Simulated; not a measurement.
# Bi2P2O7F, a composed functional: a self-consistent calculation at fixed positions

Program: an electronic-structure code (development build), plane waves with its own PAW datasets. The cell is a crystal's, with a point defect. It was generated, and needn't be a real material.

## Input

Lengths are in Å, energies in eV and positions fractional. Keys for the starting density, mixing and convergence are left out.

```yaml
crystal:
  lattice:
    - [0.001678, 5.061425, -0.021755]
    - [5.12109, 0.001678, 0.090597]
    - [2.457055, 2.556604, -5.405231]
  atoms:
    - { symbol: Bi, position: [0.525434, 0.529222, 0.004726] }
    - { symbol: Bi, position: [0.25338, 0.771603, 0.504592] }
    - { symbol: P, position: [0.015399, 0.018673, 0.993885] }
    - { symbol: P, position: [0.752542, 0.284748, 0.466128] }
    - { symbol: O, position: [0.211986, 0.253748, 0.882044] }
    - { symbol: O, position: [0.048475, 0.162928, 0.364008] }
    - { symbol: O, position: [0.96261, 0.844566, 0.814701] }
    - { symbol: O, position: [0.620947, 0.488171, 0.328789] }
    - { symbol: O, position: [0.554119, 0.979157, 0.656415] }
    - { symbol: O, position: [0.733076, 0.096853, 0.15714] }
    - { symbol: O, position: [0.807799, 0.389895, 0.650129] }
    - { symbol: F, position: [0.159702, 0.786057, 0.165017] }
kpoints:
  mp_grid: { grid: [4, 4, 4], shift: [0.5, 0.0, 0.5] }
magnetization:
  spin_polarized: false
scf:
  occupations: { method: methfessel_paxton, width: 0.2927 }
  lower_state_search: "off"
hamiltonian:
  pseudopotentials: { kind: paw }
  xc: { exchange: { rpw86: 0.81, pbe: 0.19 }, correlation: vwn5 }
basis:
  ecutwfc: 420
```

## Result

- Free energy: -31571.8535 eV per cell, -2630.9878 eV per atom (its zero depends on the PAW datasets)
- Energy extrapolated to zero smearing: -31571.8515 eV per cell
- Valence electrons: 89
- k-points at the start of the run: 32
- Spin: not polarised

Electrons near each atom are the smooth valence density's integral over a sphere (radii in Å: Bi 1.40, P 1.39, O 0.95, F 0.96). The spheres may overlap, only waves up to 11 Å⁻¹ are summed, and the values aren't ionic charges.

| Atom | Electrons |
|---|---|
| Bi 1 | 12.60 |
| Bi 2 | 12.65 |
| P 3 | 9.31 |
| P 4 | 9.32 |
| O 5 | 6.19 |
| O 6 | 5.89 |
| O 7 | 5.80 |
| O 8 | 6.06 |
| O 9 | 5.88 |
| O 10 | 5.91 |
| O 11 | 5.88 |
| F 12 | 6.85 |

Long-wave Fourier components of the smooth valence density, as its integral over the cell times exp(-iG·r), in electrons:

| h k l | d, Å | Re | Im |
|---|---|---|---|
| 0 0 1 | 5.437 | 0.02 | -1.77 |
| 0 1 0 | 4.698 | 0.44 | 3.84 |
| 1 0 1 | 4.604 | -3.34 | 2.11 |
| 1 0 0 | 4.573 | -0.61 | -1.44 |
| 0 1 1 | 4.567 | -4.35 | -0.26 |
| 1 1 1 | 3.600 | -1.78 | -6.14 |
| 1 -1 0 | 3.597 | -0.46 | -4.12 |
| 1 -1 1 | 3.046 | 21.8 | 0.60 |
| 1 1 0 | 3.029 | 24.3 | -6.25 |
| 0 1 -1 | 3.011 | -3.39 | -3.36 |
| 1 1 2 | 2.975 | 18.7 | -9.90 |
| 1 0 2 | 2.959 | -1.07 | -2.70 |
| 1 -1 -1 | 2.957 | 19.2 | 0.91 |
| 1 0 -1 | 2.934 | -1.53 | 0.47 |

This state isn't known to be the ground state.
